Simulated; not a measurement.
# ZnGeLi2, r2SCAN0: a self-consistent calculation at fixed positions

Program: an electronic-structure code (development build), plane waves with its own PAW datasets. The cell matches entry 1528672 of the Crystallography Open Database, at 1.031 times its volume per atom.

## Input

Lengths are in Å, energies in eV and positions fractional. Keys for the starting density, mixing and convergence are left out.

```yaml
crystal:
  lattice:
    - [0.0, 3.088041, 3.088041]
    - [3.088041, 0.0, 3.088041]
    - [3.088041, 3.088041, 0.0]
  atoms:
    - { symbol: Zn, position: [0.75, 0.75, 0.75] }
    - { symbol: Ge, position: [0.5, 0.5, 0.5] }
    - { symbol: Li, position: [0.0, 0.0, 0.0] }
    - { symbol: Li, position: [0.25, 0.25, 0.25] }
kpoints:
  mp_grid: { grid: [3, 3, 3], shift: [0, 0, 0] }
magnetization:
  spin_polarized: false
scf:
  occupations: { method: fermi_dirac, width: 0.0178 }
hamiltonian:
  pseudopotentials: { kind: paw }
  xc: r2scan0
basis:
  ecutwfc: 500
```

## Result

The hybrid ran on the mesh above. Its free energy and density were then corrected to a 5×5×5 mesh, by adding the change that an r2SCAN run showed between the two meshes.

- Free energy: -8037.7971 eV per cell, -2009.4493 eV per atom (its zero depends on the PAW datasets)
- Valence electrons: 32
- k-points at the start of the run: 4
- Spin: not polarised

Electrons near each atom are the smooth valence density's integral over a sphere (radii in Å: Zn 1.40, Ge 1.40, Li 1.40). The spheres may overlap, only waves up to 11 Å⁻¹ are summed, and the values aren't ionic charges.

| Atom | Electrons |
|---|---|
| Zn 1 | 11.26 |
| Ge 2 | 13.03 |
| Li 3 | 2.69 |
| Li 4 | 2.78 |

Long-wave Fourier components of the smooth valence density, as the integral over the cell of the density times exp(-iG·r), in electrons:

| h k l | d, Å | Re | Im |
|---|---|---|---|
| 0 0 1 | 3.566 | -8.68 | 7.20 |
| 0 1 0 | 3.566 | -8.68 | 7.20 |
| 1 0 0 | 3.566 | -8.68 | 7.20 |
| 1 1 1 | 3.566 | -8.68 | -7.20 |
| 0 1 1 | 3.088 | 1.27 | 0.00 |
| 1 0 1 | 3.088 | 1.27 | 0.00 |
| 1 1 0 | 3.088 | 1.27 | 0.00 |
| 0 1 -1 | 2.184 | 17.7 | 0.00 |
| 1 0 -1 | 2.184 | 17.7 | 0.00 |
| 1 1 2 | 2.184 | 17.7 | 0.00 |
| 1 2 1 | 2.184 | 17.7 | 0.00 |
| 1 -1 0 | 2.184 | 17.7 | 0.00 |
| 2 1 1 | 2.184 | 17.7 | 0.00 |
| 0 1 2 | 1.862 | -5.36 | -4.58 |

This state isn't known to be the ground state.
